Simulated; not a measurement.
# B4O12Ni4, PBE +U: a self-consistent calculation at fixed positions

Program: an electronic-structure code (development build), plane waves with its own PAW datasets. The cell is a known structure type with other elements put in, at an estimated volume. It was generated, and needn't be a real material.

## Input

Lengths are in Å, energies in eV and positions fractional. Keys for the starting density, mixing and convergence are left out.

```yaml
crystal:
  lattice:
    - [0.0, 7.85183169, 0.0]
    - [4.53326187, 0.0, 0.0]
    - [0.0, -2.61727689, 4.73185049]
  atoms:
    - { symbol: B, position: [0.25, 0.0, 0.75] }
    - { symbol: B, position: [0.75, 0.5, 0.75] }
    - { symbol: B, position: [0.25, 0.5, 0.25] }
    - { symbol: B, position: [0.75, 0.0, 0.25] }
    - { symbol: O, position: [0.1, 0.85, 0.75] }
    - { symbol: O, position: [0.6, 0.35, 0.75] }
    - { symbol: O, position: [0.25, 0.3, 0.75] }
    - { symbol: O, position: [0.75, 0.8, 0.75] }
    - { symbol: O, position: [0.4, 0.85, 0.75] }
    - { symbol: O, position: [0.9, 0.35, 0.75] }
    - { symbol: O, position: [0.4, 0.65, 0.25] }
    - { symbol: O, position: [0.9, 0.15, 0.25] }
    - { symbol: O, position: [0.25, 0.2, 0.25] }
    - { symbol: O, position: [0.75, 0.7, 0.25] }
    - { symbol: O, position: [0.1, 0.65, 0.25] }
    - { symbol: O, position: [0.6, 0.15, 0.25] }
    - { symbol: Ni, position: [0.0, 0.0, 0.0] }
    - { symbol: Ni, position: [0.5, 0.5, 0.0] }
    - { symbol: Ni, position: [0.0, 0.5, 0.5] }
    - { symbol: Ni, position: [0.5, 0.0, 0.5] }
kpoints:
  mp_grid: { grid: [3, 4, 4], shift: [0.5, 0.5, 0.0] }
magnetization:
  spin_polarized: true
scf:
  occupations: { method: fermi_dirac, width: 0.0816 }
hamiltonian:
  pseudopotentials: { kind: paw }
  xc: pbe
  hubbard:
    projectors: atomic
    sites: [{ species: Ni, l: d, u: 7.0, j: 0.76 }]
basis:
  ecutwfc: 420
```

## Result

- Free energy: -30783.8504 eV per cell, -1539.1925 eV per atom (its zero depends on the PAW datasets)
- Energy extrapolated to zero smearing: -30783.7760 eV per cell
- Valence electrons: 156
- k-points at the start of the run: 14
- Spin: collinear
- Total spin moment of the cell: about 4.0 μB

Electrons near each atom are the smooth valence density's integral over a sphere (radii in Å: B 1.15, O 0.95, Ni 1.38). The spheres may overlap, only waves up to 11 Å⁻¹ are summed, and the values aren't ionic charges. The spin moments are the program's own, from other spheres that don't overlap.

| Atom | Electrons | Spin moment, μB |
|---|---|---|
| B 1 | 5.57 | 0.01 |
| B 2 | 5.57 | 0.01 |
| B 3 | 5.57 | 0.01 |
| B 4 | 5.57 | 0.01 |
| O 5 | 5.87 | -0.11 |
| O 6 | 5.87 | -0.11 |
| O 7 | 5.87 | -0.11 |
| O 8 | 5.87 | -0.11 |
| O 9 | 5.87 | -0.11 |
| O 10 | 5.87 | -0.11 |
| O 11 | 5.87 | -0.11 |
| O 12 | 5.87 | -0.11 |
| O 13 | 5.87 | -0.11 |
| O 14 | 5.87 | -0.11 |
| O 15 | 5.87 | -0.11 |
| O 16 | 5.87 | -0.11 |
| Ni 17 | 18.01 | 1.43 |
| Ni 18 | 18.01 | 1.43 |
| Ni 19 | 18.01 | 1.43 |
| Ni 20 | 18.01 | 1.43 |

Long-wave Fourier components of the smooth valence density, as its integral over the cell times exp(-iG·r), in electrons:

| h k l | d, Å | Re | Im |
|---|---|---|---|
| 1 1 -1 | 3.435 | 43.6 | 0.00 |
| 1 -1 -1 | 3.435 | 43.6 | 0.00 |
| 2 0 0 | 3.435 | 43.6 | 0.00 |
| 1 1 1 | 2.633 | 60.1 | 0.00 |
| 1 -1 1 | 2.633 | 60.1 | 0.00 |
| 2 0 -2 | 2.633 | 60.1 | 0.00 |
| 0 0 2 | 2.366 | -0.42 | 0.00 |
| 0 2 0 | 2.267 | 28.3 | 0.00 |
| 3 1 -1 | 2.267 | 28.3 | 0.00 |
| 3 -1 -1 | 2.267 | 28.3 | 0.00 |
| 0 2 1 | 2.044 | -31.1 | 0.00 |
| 0 2 -1 | 2.044 | 31.1 | 0.00 |
| 3 1 0 | 2.044 | 31.1 | 0.00 |
| 3 -1 0 | 2.044 | -31.1 | 0.00 |

This state isn't known to be the ground state.
